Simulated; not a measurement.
# B2Co3Ce, PBE: a self-consistent calculation at fixed positions

Program: an electronic-structure code (development build), plane waves with its own PAW datasets. The cell is a known structure type with other elements put in, then strained and with its atoms displaced. It was generated, and needn't be a real material.

## Input

Lengths are in Å, energies in eV and positions fractional. Keys for the starting density, mixing and convergence are left out.

```yaml
crystal:
  lattice:
    - [2.587012, 4.480666, 0.02572]
    - [-2.485936, 4.422309, 0.010136]
    - [0.009776, 0.012985, 3.238292]
  atoms:
    - { symbol: B, position: [0.309458, 0.323112, 0.011852] }
    - { symbol: B, position: [0.635361, 0.657418, 0.978659] }
    - { symbol: Co, position: [0.461798, 0.528793, 0.523608] }
    - { symbol: Co, position: [0.506547, 0.933459, 0.500272] }
    - { symbol: Co, position: [0.024375, 0.474917, 0.463831] }
    - { symbol: Ce, position: [0.980186, 0.983256, 0.016649] }
kpoints:
  mp_grid: { grid: [4, 4, 6], shift: [0.5, 0.5, 0.0] }
magnetization:
  spin_polarized: false
scf:
  occupations: { method: fermi_dirac }
  lower_state_search: "off"
hamiltonian:
  pseudopotentials: { kind: paw }
  xc: pbe
basis:
  ecutwfc: 420
```

## Result

- Free energy: -22267.4991 eV per cell, -3711.2499 eV per atom (its zero depends on the PAW datasets)
- Energy extrapolated to zero smearing: -22267.4099 eV per cell
- Valence electrons: 69
- k-points at the start of the run: 48
- Spin: not polarised

Electrons near each atom are the smooth valence density's integral over a sphere (radii in Å: B 1.15, Co 1.39, Ce 1.40). The spheres may overlap, only waves up to 11 Å⁻¹ are summed, and the values aren't ionic charges.

| Atom | Electrons |
|---|---|
| B 1 | 2.84 |
| B 2 | 2.95 |
| Co 3 | 17.25 |
| Co 4 | 17.28 |
| Co 5 | 17.14 |
| Ce 6 | 9.49 |

Long-wave Fourier components of the smooth valence density, as its integral over the cell times exp(-iG·r), in electrons:

| h k l | d, Å | Re | Im |
|---|---|---|---|
| 1 0 0 | 4.451 | -9.12 | -4.61 |
| 1 1 0 | 4.450 | -8.33 | -3.37 |
| 0 1 0 | 4.364 | -10.2 | 6.98 |
| 0 0 1 | 3.238 | -30.6 | -1.45 |
| 1 0 1 | 2.630 | 13.9 | -0.54 |
| 1 1 1 | 2.628 | 13.3 | 8.29 |
| 1 1 -1 | 2.609 | 12.8 | 0.17 |
| 1 0 -1 | 2.607 | 14.1 | 9.02 |
| 0 1 -1 | 2.602 | 15.1 | -5.27 |
| 0 1 1 | 2.599 | 13.3 | -4.22 |
| 2 1 0 | 2.587 | -6.66 | 4.16 |
| 1 -1 0 | 2.536 | -5.62 | 13.6 |
| 1 2 0 | 2.536 | -3.23 | -3.34 |
| 2 0 0 | 2.225 | 31.1 | 0.97 |

This state isn't known to be the ground state.
